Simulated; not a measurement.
# Cu3SbSe4, PBE: a self-consistent calculation at fixed positions

Program: an electronic-structure code (development build), plane waves with its own PAW datasets. The cell is strained, with displaced atoms. It was generated, and needn't be a real material.

## Input

Lengths are in Å, energies in eV and positions fractional. Keys for the starting density, mixing and convergence are left out.

```yaml
crystal:
  lattice:
    - [-0.022359, 5.681429, -0.01177]
    - [5.647483, -0.022359, 0.024375]
    - [2.788277, 2.841262, -5.498106]
  atoms:
    - { symbol: Cu, position: [0.488918, 0.496078, 0.016031], spin: 1, spin_axis: [-0.59391, 0.30252, 0.74549] }
    - { symbol: Sb, position: [0.007936, 0.984235, 0.007497] }
    - { symbol: Se, position: [0.624833, 0.603635, 0.279954] }
    - { symbol: Se, position: [0.401026, 0.878838, 0.737248] }
    - { symbol: Se, position: [0.131355, 0.125642, 0.270307] }
    - { symbol: Se, position: [0.856891, 0.383009, 0.739108] }
    - { symbol: Cu, position: [0.734469, 0.238404, 0.504713], spin: 1, spin_axis: [-0.34351, 0.85719, -0.3837] }
    - { symbol: Cu, position: [0.252625, 0.758075, 0.486447], spin: 1, spin_axis: [-0.06583, 0.85907, -0.50761] }
kpoints:
  mp_grid: { grid: [4, 4, 3], shift: [0.5, 0.0, 0.0] }
magnetization:
  noncollinear: true
  spin_orbit: false
scf:
  occupations: { method: cold, width: 0.0292 }
hamiltonian:
  pseudopotentials: { kind: paw }
  xc: pbe
basis:
  ecutwfc: 420
```

## Result

- Free energy: -48237.2604 eV per cell, -6029.6576 eV per atom (its zero depends on the PAW datasets)
- Energy extrapolated to zero smearing: -48237.2604 eV per cell
- Valence electrons: 136
- k-points at the start of the run: 48
- Spin: spinor wavefunctions, with every site's spin moment under 0.01 μB

Electrons near each atom are the smooth valence density's integral over a sphere (radii in Å: Cu 1.40, Sb 1.40, Se 1.40). The spheres may overlap, only waves up to 11 Å⁻¹ are summed, and the values aren't ionic charges.

| Atom | Electrons |
|---|---|
| Cu 1 | 18.56 |
| Sb 2 | 13.16 |
| Se 3 | 15.20 |
| Se 4 | 15.23 |
| Se 5 | 15.17 |
| Se 6 | 15.09 |
| Cu 7 | 18.84 |
| Cu 8 | 18.60 |

Long-wave Fourier components of the smooth valence density, as its integral over the cell times exp(-iG·r), in electrons:

| h k l | d, Å | Re | Im |
|---|---|---|---|
| 0 0 1 | 5.504 | -11.5 | -2.98 |
| 1 0 1 | 5.057 | -7.55 | -3.51 |
| 0 1 0 | 5.043 | -4.62 | -0.40 |
| 1 0 0 | 5.040 | -10.1 | 0.50 |
| 0 1 1 | 5.007 | -6.33 | 2.32 |
| 1 -1 0 | 4.021 | -5.55 | -4.27 |
| 1 1 1 | 3.990 | -5.41 | 0.49 |
| 1 -1 1 | 3.261 | 50.8 | -45.6 |
| 1 1 0 | 3.235 | 53.8 | -41.8 |
| 1 -1 -1 | 3.233 | 53.9 | 46.4 |
| 1 1 2 | 3.225 | 58.2 | 45.6 |
| 0 1 -1 | 3.089 | -7.35 | -1.57 |
| 1 0 2 | 3.088 | -2.68 | -1.30 |
| 1 0 -1 | 3.077 | 1.06 | -1.13 |

This state isn't known to be the ground state.
